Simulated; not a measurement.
# TaRhN2, r2SCAN: a self-consistent calculation at fixed positions

Program: an electronic-structure code (development build), plane waves with its own PAW datasets. The cell is a known structure type with other elements put in, at an estimated volume. It was generated, and needn't be a real material.

## Input

Lengths are in Å, energies in eV and positions fractional. Keys for the starting density, mixing and convergence are left out.

```yaml
crystal:
  lattice:
    - [3.17466, 0.0, 0.0]
    - [-1.58733, 2.74934, 0.0]
    - [0.0, -1.83289, 5.884327]
  atoms:
    - { symbol: Ta, position: [0.5, 0.0, 0.5] }
    - { symbol: Rh, position: [0.0, 0.0, 0.0] }
    - { symbol: "N", position: [0.119, 0.238, 0.357] }
    - { symbol: "N", position: [0.881, 0.762, 0.643] }
kpoints:
  mp_grid: { grid: [7, 7, 3], shift: [0.0, 0.0, 0.5] }
magnetization:
  spin_polarized: false
scf:
  occupations: { method: fermi_dirac }
  lower_state_search: "off"
hamiltonian:
  pseudopotentials: { kind: paw }
  xc: r2scan
basis:
  ecutwfc: 500
```

## Result

- Free energy: -17130.2330 eV per cell, -4282.5583 eV per atom (its zero depends on the PAW datasets)
- Energy extrapolated to zero smearing: -17130.1772 eV per cell
- Valence electrons: 40
- k-points at the start of the run: 44
- Spin: not polarised

Electrons near each atom are the smooth valence density's integral over a sphere (radii in Å: Ta 1.40, Rh 1.40, N 1.02). The spheres may overlap, only waves up to 11 Å⁻¹ are summed, and the values aren't ionic charges.

| Atom | Electrons |
|---|---|
| Ta 1 | 12.02 |
| Rh 2 | 16.01 |
| N 3 | 5.22 |
| N 4 | 5.22 |

Long-wave Fourier components of the smooth valence density, as its integral over the cell times exp(-iG·r), in electrons:

| h k l | d, Å | Re | Im |
|---|---|---|---|
| 0 0 1 | 5.884 | -1.28 | 0.00 |
| 0 0 2 | 2.942 | 15.4 | 0.00 |
| 0 1 -1 | 2.717 | 8.71 | 0.00 |
| 1 0 0 | 2.717 | 8.70 | 0.00 |
| 1 -1 0 | 2.717 | 8.70 | 0.00 |
| 0 1 0 | 2.625 | 15.3 | 0.00 |
| 1 0 -1 | 2.625 | 15.3 | 0.00 |
| 1 -1 1 | 2.625 | 15.3 | 0.00 |
| 0 1 -2 | 2.334 | 7.54 | 0.00 |
| 1 0 1 | 2.334 | 7.54 | 0.00 |
| 1 -1 -1 | 2.334 | 7.54 | 0.00 |
| 0 1 1 | 2.169 | -0.60 | 0.00 |
| 1 0 -2 | 2.169 | -0.60 | 0.00 |
| 1 -1 2 | 2.169 | -0.60 | 0.00 |

This state isn't known to be the ground state.
